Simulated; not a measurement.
# Tm2Te4Os2, PBE: a self-consistent calculation at fixed positions

Program: an electronic-structure code (development build), plane waves with its own PAW datasets. The cell is a known structure type with other elements put in, then strained and with its atoms displaced. It was generated, and needn't be a real material.

## Input

Lengths are in Å, energies in eV and positions fractional. Keys for the starting density, mixing and convergence are left out.

```yaml
crystal:
  lattice:
    - [4.277215, -0.101088, -0.032485]
    - [-0.101088, 4.194552, 0.116767]
    - [-0.082418, 0.296251, 10.762366]
  atoms:
    - { symbol: Tm, position: [0.237238, 0.246043, 0.242074], spin: 2.0 }
    - { symbol: Tm, position: [0.737451, 0.757118, 0.775407], spin: -2.0 }
    - { symbol: Te, position: [0.744204, 0.254426, 0.014347] }
    - { symbol: Te, position: [0.293801, 0.768506, 0.999073] }
    - { symbol: Te, position: [0.740494, 0.734075, 0.33631] }
    - { symbol: Te, position: [0.25984, 0.229407, 0.659772] }
    - { symbol: Os, position: [0.745114, 0.246865, 0.498501], spin: 2.0 }
    - { symbol: Os, position: [0.254021, 0.769195, 0.503003], spin: -2.0 }
kpoints:
  mp_grid: { grid: [4, 4, 2], shift: [0.5, 0.5, 0.5] }
magnetization:
  spin_polarized: true
scf:
  occupations: { method: methfessel_paxton, width: 0.1357 }
hamiltonian:
  pseudopotentials: { kind: paw }
  xc: pbe
basis:
  ecutwfc: 420
```

## Result

- Free energy: -76513.2855 eV per cell, -9564.1607 eV per atom (its zero depends on the PAW datasets)
- Energy extrapolated to zero smearing: -76513.2829 eV per cell
- Valence electrons: 142
- k-points at the start of the run: 16
- Spin: collinear
- Total spin moment of the cell: about 0.0 μB

Electrons near each atom are the smooth valence density's integral over a sphere (radii in Å: Tm 1.40, Te 1.40, Os 1.40). The spheres may overlap, only waves up to 11 Å⁻¹ are summed, and the values aren't ionic charges. The spin moments are the program's own, from other spheres that don't overlap.

| Atom | Electrons | Spin moment, μB |
|---|---|---|
| Tm 1 | 20.86 | 1.21 |
| Tm 2 | 20.84 | -1.19 |
| Te 3 | 14.22 | 0.00 |
| Te 4 | 14.20 | 0.00 |
| Te 5 | 14.28 | 0.00 |
| Te 6 | 14.29 | 0.00 |
| Os 7 | 14.74 | 0.01 |
| Os 8 | 14.75 | -0.03 |

Long-wave Fourier components of the smooth valence density, as its integral over the cell times exp(-iG·r), in electrons:

| h k l | d, Å | Re | Im |
|---|---|---|---|
| 0 0 1 | 10.749 | -11.6 | -1.59 |
| 0 0 2 | 5.375 | 2.39 | 1.52 |
| 1 0 0 | 4.273 | -5.79 | 0.44 |
| 0 1 0 | 4.186 | 4.36 | -0.14 |
| 1 0 -1 | 3.989 | 12.6 | 5.46 |
| 0 1 1 | 3.975 | -18.6 | 4.89 |
| 1 0 1 | 3.953 | -17.2 | -0.29 |
| 0 1 -1 | 3.831 | 17.1 | -0.38 |
| 0 0 3 | 3.583 | 10.7 | 0.17 |
| 0 1 2 | 3.394 | -25.5 | -1.54 |
| 1 0 -2 | 3.367 | 20.5 | 1.02 |
| 1 0 2 | 3.323 | -26.8 | 0.04 |
| 0 1 -2 | 3.218 | 26.7 | 2.14 |
| 1 -1 0 | 3.063 | 13.1 | 0.56 |

This state isn't known to be the ground state. An open f shell has many self-consistent states, and a run often ends in a higher one.
